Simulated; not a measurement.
# K8F7, PBE: a self-consistent calculation at fixed positions

Program: an electronic-structure code (development build), plane waves with its own PAW datasets. The cell is a crystal's, with a point defect. It was generated, and needn't be a real material.

## Input

Lengths are in Å, energies in eV and positions fractional. Keys for the starting density, mixing and convergence are left out.

```yaml
crystal:
  lattice:
    - [0.0, 5.34850994, 5.34850994]
    - [5.34850994, 0.0, 5.34850994]
    - [5.34850994, 5.34850994, 0.0]
  atoms:
    - { symbol: K, position: [0.0, 0.0, 0.0] }
    - { symbol: K, position: [0.0, 0.0, 0.5], spin: 0.1667 }
    - { symbol: K, position: [0.0, 0.5, 0.0], spin: 0.1667 }
    - { symbol: K, position: [0.0, 0.5, 0.5], spin: 0.1667 }
    - { symbol: K, position: [0.5, 0.0, 0.0], spin: 0.1667 }
    - { symbol: K, position: [0.5, 0.0, 0.5], spin: 0.1667 }
    - { symbol: K, position: [0.5, 0.5, 0.0], spin: 0.1667 }
    - { symbol: K, position: [0.5, 0.5, 0.5] }
    - { symbol: F, position: [0.25, 0.25, 0.25] }
    - { symbol: F, position: [0.25, 0.25, 0.75] }
    - { symbol: F, position: [0.25, 0.75, 0.25] }
    - { symbol: F, position: [0.25, 0.75, 0.75] }
    - { symbol: F, position: [0.75, 0.25, 0.25] }
    - { symbol: F, position: [0.75, 0.25, 0.75] }
    - { symbol: F, position: [0.75, 0.75, 0.25] }
kpoints:
  mp_grid: { grid: [3, 3, 3], shift: [0.0, 0.0, 0.0] }
magnetization:
  spin_polarized: true
scf:
  occupations: { method: fermi_dirac }
hamiltonian:
  pseudopotentials: { kind: paw }
  xc: pbe
basis:
  ecutwfc: 420
```

## Result

- Free energy: -17978.4351 eV per cell, -1198.5623 eV per atom (its zero depends on the PAW datasets)
- Energy extrapolated to zero smearing: -17978.4246 eV per cell
- Valence electrons: 121
- k-points at the start of the run: 4
- Spin: collinear
- Total spin moment of the cell: about 0.9 μB

Electrons near each atom are the smooth valence density's integral over a sphere (radii in Å: K 1.40, F 0.96). The spheres may overlap, only waves up to 11 Å⁻¹ are summed, and the values aren't ionic charges. The spin moments are the program's own, from other spheres that don't overlap.

| Atom | Electrons | Spin moment, μB |
|---|---|---|
| K 1 | 7.87 | 0.00 |
| K 2 | 7.87 | 0.02 |
| K 3 | 7.87 | 0.02 |
| K 4 | 7.87 | 0.02 |
| K 5 | 7.87 | 0.02 |
| K 6 | 7.87 | 0.02 |
| K 7 | 7.87 | 0.02 |
| K 8 | 7.87 | 0.00 |
| F 9 | 6.69 | 0.01 |
| F 10 | 6.69 | 0.01 |
| F 11 | 6.69 | 0.01 |
| F 12 | 6.69 | 0.01 |
| F 13 | 6.69 | 0.01 |
| F 14 | 6.69 | 0.01 |
| F 15 | 6.69 | 0.01 |

Long-wave Fourier components of the smooth valence density, as its integral over the cell times exp(-iG·r), in electrons:

| h k l | d, Å | Re | Im |
|---|---|---|---|
| 0 0 1 | 6.176 | 0.00 | -6.66 |
| 0 1 0 | 6.176 | 0.00 | -6.66 |
| 1 0 0 | 6.176 | 0.00 | -6.66 |
| 1 1 1 | 6.176 | 0.00 | 6.66 |
| 0 1 1 | 5.348 | 6.57 | 0.00 |
| 1 0 1 | 5.348 | 6.57 | 0.00 |
| 1 1 0 | 5.348 | 6.57 | 0.00 |
| 0 1 -1 | 3.782 | -6.04 | 0.00 |
| 1 0 -1 | 3.782 | -6.04 | 0.00 |
| 1 1 2 | 3.782 | -6.04 | 0.00 |
| 1 -1 0 | 3.782 | -6.04 | 0.00 |
| 1 2 1 | 3.782 | -6.04 | 0.00 |
| 2 1 1 | 3.782 | -6.04 | 0.00 |
| 0 1 2 | 3.225 | 0.00 | 5.70 |

This state isn't known to be the ground state.
